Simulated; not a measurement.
# CsNbO3, r2SCAN: a self-consistent calculation at fixed positions

Program: an electronic-structure code (development build), plane waves with its own PAW datasets. The cell is a crystal's, with a point defect. It was generated, and needn't be a real material.

## Input

Lengths are in Å, energies in eV and positions fractional. Keys for the starting density, mixing and convergence are left out.

```yaml
crystal:
  lattice:
    - [4.13027, -0.014524, -0.02043]
    - [-0.014524, 4.138609, -0.004732]
    - [-0.021992, -0.005094, 4.493335]
  atoms:
    - { symbol: Cs, position: [0.996742, 0.997356, 0.992306] }
    - { symbol: Nb, position: [0.495644, 0.501151, 0.522449] }
    - { symbol: O, position: [0.499442, 0.499466, 0.954411] }
    - { symbol: O, position: [0.495205, 0.00316, 0.473822] }
    - { symbol: O, position: [0.989909, 0.50662, 0.487304] }
kpoints:
  mp_grid: { grid: [4, 4, 4], shift: [0.0, 0.0, 0.0] }
magnetization:
  spin_polarized: false
scf:
  occupations: { method: tetrahedron }
  lower_state_search: "off"
hamiltonian:
  pseudopotentials: { kind: paw }
  xc: r2scan
basis:
  ecutwfc: 500
```

## Result

- Free energy: -11959.9584 eV per cell, -2391.9917 eV per atom (its zero depends on the PAW datasets)
- Valence electrons: 40
- k-points at the start of the run: 36
- Spin: not polarised

Electrons near each atom are the smooth valence density's integral over a sphere (radii in Å: Cs 1.40, Nb 1.40, O 0.95). The spheres may overlap, only waves up to 11 Å⁻¹ are summed, and the values aren't ionic charges.

| Atom | Electrons |
|---|---|
| Cs 1 | 6.79 |
| Nb 2 | 11.39 |
| O 3 | 5.66 |
| O 4 | 5.69 |
| O 5 | 5.70 |

Long-wave Fourier components of the smooth valence density, as the integral over the cell of the density times exp(-iG·r), in electrons:

| h k l | d, Å | Re | Im |
|---|---|---|---|
| 0 0 1 | 4.493 | -9.13 | 1.81 |
| 0 1 0 | 4.138 | -8.86 | 0.24 |
| 1 0 0 | 4.130 | -8.87 | 0.03 |
| 1 0 -1 | 3.056 | 5.24 | 1.83 |
| 0 1 -1 | 3.048 | 5.33 | 2.43 |
| 0 1 1 | 3.041 | 5.30 | -2.64 |
| 1 0 1 | 3.026 | 5.21 | -1.69 |
| 1 -1 0 | 2.934 | 4.78 | -0.47 |
| 1 1 0 | 2.913 | 4.68 | 0.11 |
| 1 -1 -1 | 2.462 | 8.06 | -2.47 |
| 1 1 -1 | 2.454 | 7.99 | -2.78 |
| 1 -1 1 | 2.450 | 7.82 | 3.32 |
| 1 1 1 | 2.435 | 7.82 | 2.98 |
| 0 0 2 | 2.247 | 15.3 | 2.50 |

This state isn't known to be the ground state.
